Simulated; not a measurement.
# B2Ca, r2SCAN: a self-consistent calculation at fixed positions

Program: an electronic-structure code (development build), plane waves with its own PAW datasets. The cell is a known structure type with other elements put in, at an estimated volume. It was generated, and needn't be a real material.

## Input

Lengths are in Å, energies in eV and positions fractional. Keys for the starting density, mixing and convergence are left out.

```yaml
crystal:
  lattice:
    - [3.261109, 0.0, 0.0]
    - [-1.630555, 2.824207, 0.0]
    - [0.0, 0.0, 3.521998]
  atoms:
    - { symbol: B, position: [0.3333, 0.6667, 0.5] }
    - { symbol: B, position: [0.6666, 0.3333, 0.5] }
    - { symbol: Ca, position: [0.0, 0.0, 0.0] }
kpoints:
  mp_grid: { grid: [6, 6, 5], shift: [0.0, 0.0, 0.0] }
magnetization:
  spin_polarized: false
scf:
  occupations: { method: fermi_dirac }
  lower_state_search: "off"
hamiltonian:
  pseudopotentials: { kind: paw }
  xc: r2scan
basis:
  ecutwfc: 500
```

## Result

- Free energy: -2134.7626 eV per cell, -711.5875 eV per atom (its zero depends on the PAW datasets)
- Energy extrapolated to zero smearing: -2134.7518 eV per cell
- Valence electrons: 16
- k-points at the start of the run: 39
- Spin: not polarised

Electrons near each atom are the smooth valence density's integral over a sphere (radii in Å: B 1.15, Ca 1.40). The spheres may overlap, only waves up to 11 Å⁻¹ are summed, and the values aren't ionic charges.

| Atom | Electrons |
|---|---|
| B 1 | 3.03 |
| B 2 | 3.03 |
| Ca 3 | 8.95 |

Long-wave Fourier components of the smooth valence density, as its integral over the cell times exp(-iG·r), in electrons:

| h k l | d, Å | Re | Im |
|---|---|---|---|
| 0 0 1 | 3.522 | 2.86 | 0.00 |
| 0 1 0 | 2.824 | 4.11 | 0.00 |
| 1 0 0 | 2.824 | 4.11 | 0.00 |
| 1 -1 0 | 2.824 | 4.11 | 0.00 |
| 0 1 1 | 2.203 | 4.86 | 0.00 |
| 0 1 -1 | 2.203 | 4.86 | 0.00 |
| 1 0 1 | 2.203 | 4.86 | 0.00 |
| 1 0 -1 | 2.203 | 4.86 | 0.00 |
| 1 -1 1 | 2.203 | 4.86 | 0.00 |
| 1 -1 -1 | 2.203 | 4.86 | 0.00 |
| 0 0 2 | 1.761 | 3.34 | 0.00 |
| 1 -2 0 | 1.631 | 2.59 | 0.00 |
| 1 1 0 | 1.631 | 2.59 | 0.00 |
| 2 -1 0 | 1.631 | 2.59 | 0.00 |

This state isn't known to be the ground state.
